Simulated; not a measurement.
# Cs2H6B6, PBE: a self-consistent calculation at fixed positions

Program: an electronic-structure code (development build), plane waves with its own PAW datasets. The cell matches entry 1540351 of the Crystallography Open Database, at 1.029 times its volume per atom.

## Input

Lengths are in Å, energies in eV and positions fractional. Keys for the starting density, mixing and convergence are left out.

```yaml
crystal:
  lattice:
    - [0.0, 4.828007, 4.828007]
    - [4.828007, 0.0, 4.828007]
    - [4.828007, 4.828007, 0.0]
  atoms:
    - { symbol: Cs, position: [0.25, 0.25, 0.25] }
    - { symbol: Cs, position: [0.75, 0.75, 0.75] }
    - { symbol: H, position: [0.7565, 0.2435, 0.2435] }
    - { symbol: H, position: [0.2435, 0.7565, 0.2435] }
    - { symbol: H, position: [0.2435, 0.7565, 0.7565] }
    - { symbol: H, position: [0.7565, 0.2435, 0.7565] }
    - { symbol: H, position: [0.2435, 0.2435, 0.7565] }
    - { symbol: H, position: [0.7565, 0.7565, 0.2435] }
    - { symbol: B, position: [0.8726, 0.1274, 0.1274] }
    - { symbol: B, position: [0.1274, 0.8726, 0.1274] }
    - { symbol: B, position: [0.1274, 0.8726, 0.8726] }
    - { symbol: B, position: [0.8726, 0.1274, 0.8726] }
    - { symbol: B, position: [0.1274, 0.1274, 0.8726] }
    - { symbol: B, position: [0.8726, 0.8726, 0.1274] }
kpoints:
  mp_grid: { grid: [3, 3, 3], shift: [0.0, 0.0, 0.0] }
magnetization:
  spin_polarized: false
scf:
  occupations: { method: fermi_dirac }
  lower_state_search: "off"
hamiltonian:
  pseudopotentials: { kind: paw }
  xc: pbe
basis:
  ecutwfc: 420
```

## Result

- Free energy: -12376.1000 eV per cell, -884.0071 eV per atom (its zero depends on the PAW datasets)
- Energy extrapolated to zero smearing: -12376.1000 eV per cell
- Valence electrons: 42
- k-points at the start of the run: 4
- Spin: not polarised

Electrons near each atom are the smooth valence density's integral over a sphere (radii in Å: Cs 1.40, H 0.66, B 1.15). The spheres may overlap, only waves up to 11 Å⁻¹ are summed, and the values aren't ionic charges.

| Atom | Electrons |
|---|---|
| Cs 1 | 6.68 |
| Cs 2 | 6.68 |
| H 3 | 0.84 |
| H 4 | 0.84 |
| H 5 | 0.84 |
| H 6 | 0.84 |
| H 7 | 0.84 |
| H 8 | 0.84 |
| B 9 | 3.66 |
| B 10 | 3.66 |
| B 11 | 3.66 |
| B 12 | 3.66 |
| B 13 | 3.66 |
| B 14 | 3.66 |

Long-wave Fourier components of the smooth valence density, as its integral over the cell times exp(-iG·r), in electrons:

| h k l | d, Å | Re | Im |
|---|---|---|---|
| 0 0 1 | 5.575 | 10.5 | 0.00 |
| 0 1 0 | 5.575 | 10.5 | 0.00 |
| 1 0 0 | 5.575 | 10.5 | 0.00 |
| 1 1 1 | 5.575 | 10.5 | 0.00 |
| 0 1 1 | 4.828 | -0.48 | 0.00 |
| 1 0 1 | 4.828 | -0.48 | 0.00 |
| 1 1 0 | 4.828 | -0.48 | 0.00 |
| 0 1 -1 | 3.414 | 9.16 | 0.00 |
| 1 0 -1 | 3.414 | 9.16 | 0.00 |
| 1 1 2 | 3.414 | 9.16 | 0.00 |
| 1 2 1 | 3.414 | 9.16 | 0.00 |
| 1 -1 0 | 3.414 | 9.16 | 0.00 |
| 2 1 1 | 3.414 | 9.16 | 0.00 |
| 0 1 2 | 2.911 | 1.63 | 0.00 |

This state isn't known to be the ground state.
